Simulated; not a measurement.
# BaAlGeH, a composed functional: a self-consistent calculation at fixed positions

Program: an electronic-structure code (development build), plane waves with its own PAW datasets. The cell is strained, with displaced atoms. It was generated, and needn't be a real material.

## Input

Lengths are in Å, energies in eV and positions fractional. Keys for the starting density, mixing and convergence are left out.

```yaml
crystal:
  lattice:
    - [2.108733, 3.653471, -0.071701]
    - [-1.989518, 3.584642, 0.001494]
    - [-0.087873, -0.048662, 5.149348]
  atoms:
    - { symbol: Ba, position: [0.000198, 0.997154, 0.004279] }
    - { symbol: Al, position: [0.661464, 0.656372, 0.543882] }
    - { symbol: Ge, position: [0.341751, 0.330632, 0.456649] }
    - { symbol: H, position: [0.671334, 0.668285, 0.874938] }
kpoints:
  mp_grid: { grid: [3, 3, 2], shift: [0, 0, 0] }
magnetization:
  spin_polarized: false
scf:
  occupations: { method: fermi_dirac, width: 0.081 }
hamiltonian:
  pseudopotentials: { kind: paw }
  xc:
    exchange: pbe
    correlation: pbe
    exx: { coeff: 0.437, omega: 0.16 }
basis:
  ecutwfc: 420
```

## Result

The hybrid ran on the mesh above. Its free energy and density were then corrected to a 5×5×4 mesh, by adding the change that a PBE run showed between the two meshes.

- Free energy: -10810.9037 eV per cell, -2702.7259 eV per atom (its zero depends on the PAW datasets)
- Valence electrons: 28
- k-points at the start of the run: 10
- Spin: not polarised

Electrons near each atom are the smooth valence density's integral over a sphere (radii in Å: Ba 1.40, Al 1.40, Ge 1.40, H 0.66). The spheres may overlap, only waves up to 11 Å⁻¹ are summed, and the values aren't ionic charges.

| Atom | Electrons |
|---|---|
| Ba 1 | 7.43 |
| Al 2 | 2.39 |
| Ge 3 | 13.27 |
| H 4 | 0.72 |

Long-wave Fourier components of the smooth valence density, as its integral over the cell times exp(-iG·r), in electrons:

| h k l | d, Å | Re | Im |
|---|---|---|---|
| 0 0 1 | 5.146 | -6.17 | -2.34 |
| 1 1 0 | 3.617 | -1.33 | 8.09 |
| 1 0 0 | 3.615 | -2.20 | -7.55 |
| 0 1 0 | 3.514 | -1.65 | -7.81 |
| 1 0 -1 | 3.014 | 11.4 | 6.96 |
| 1 1 -1 | 2.985 | 4.76 | -9.05 |
| 1 1 1 | 2.934 | 10.4 | -7.41 |
| 0 1 1 | 2.931 | 4.88 | 9.09 |
| 1 0 1 | 2.904 | 5.45 | 8.82 |
| 0 1 -1 | 2.875 | 10.3 | 7.35 |
| 0 0 2 | 2.573 | 10.0 | 5.03 |
| 1 0 -2 | 2.136 | -4.98 | -2.98 |
| 1 1 -2 | 2.115 | 1.24 | 7.98 |
| 2 1 0 | 2.108 | 9.18 | -0.71 |

This state isn't known to be the ground state.
